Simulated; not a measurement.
# CmO2, LDA +U with spin-orbit coupling: a self-consistent calculation at fixed positions

Program: an electronic-structure code (development build), plane waves with its own PAW datasets. The cell is a known structure type with other elements put in, at an estimated volume. It was generated, and needn't be a real material.

## Input

Lengths are in Å, energies in eV and positions fractional. Keys for the starting density, mixing and convergence are left out.

```yaml
crystal:
  lattice:
    - [0.0, 2.691733, 2.691733]
    - [2.691733, 0.0, 2.691733]
    - [2.691733, 2.691733, 0.0]
  atoms:
    - { symbol: Cm, position: [0.0, 0.0, 0.0], spin: 7, spin_axis: [0.20303, -0.79143, -0.57656] }
    - { symbol: O, position: [0.25, 0.25, 0.25] }
    - { symbol: O, position: [0.75, 0.75, 0.75] }
kpoints:
  mp_grid: { grid: [6, 6, 6], shift: [0.0, 0.0, 0.0] }
magnetization:
  noncollinear: true
  spin_orbit: true
scf:
  occupations: { method: fermi_dirac }
hamiltonian:
  pseudopotentials: { kind: paw_fr }
  xc: lda
  hubbard:
    projectors: all-electron-ortho-atomic
    sites: [{ species: Cm, l: f, u: 3.98, j: 0.64 }]
basis:
  ecutwfc: 420
```

## Result

- Free energy: -17003.1872 eV per cell, -5667.7291 eV per atom (its zero depends on the PAW datasets)
- Energy extrapolated to zero smearing: -17003.1872 eV per cell
- Valence electrons: 30
- k-points at the start of the run: 112
- Spin: spinor wavefunctions
- Total spin moment of the cell: about (1.3, -1.2, -1.2) μB

Electrons near each atom are the smooth valence density's integral over a sphere (radii in Å: Cm 1.40, O 0.95). The spheres may overlap, only waves up to 11 Å⁻¹ are summed, and the values aren't ionic charges. The spin moments are the program's own, under a smooth weight round each atom that overlaps its neighbours', so an atom can show some of a neighbour's spin and they needn't add up to the total.

| Atom | Electrons | Spin moment (x, y, z), μB |
|---|---|---|
| Cm 1 | 15.33 | 1.11, -1.05, -1.07 |
| O 2 | 5.70 | 0.06, -0.06, -0.06 |
| O 3 | 5.70 | 0.06, -0.06, -0.06 |

Eigenvalues of the Hubbard occupation matrices (spin and orbital together):

- Cm 1 5f: 0.05 0.05 0.05 0.05 0.06 0.06 0.15 0.16 1.00 1.00 1.00 1.00 1.00 1.00

Long-wave Fourier components of the smooth valence density, as its integral over the cell times exp(-iG·r), in electrons:

| h k l | d, Å | Re | Im |
|---|---|---|---|
| 0 0 1 | 3.108 | 9.77 | 0.00 |
| 0 1 0 | 3.108 | 9.77 | 0.00 |
| 1 0 0 | 3.108 | 9.76 | 0.00 |
| 1 1 1 | 3.108 | 9.77 | 0.00 |
| 0 1 1 | 2.692 | -0.05 | 0.00 |
| 1 0 1 | 2.692 | -0.05 | 0.00 |
| 1 1 0 | 2.692 | -0.05 | 0.00 |
| 0 1 -1 | 1.903 | 10.4 | 0.00 |
| 1 0 -1 | 1.903 | 10.4 | 0.00 |
| 1 1 2 | 1.903 | 10.4 | 0.00 |
| 1 2 1 | 1.903 | 10.4 | 0.00 |
| 1 -1 0 | 1.903 | 10.4 | 0.00 |
| 2 1 1 | 1.903 | 10.4 | 0.00 |
| 0 1 2 | 1.623 | 3.32 | 0.00 |

This state isn't known to be the ground state. An open f shell has many self-consistent states, and a run often ends in a higher one.
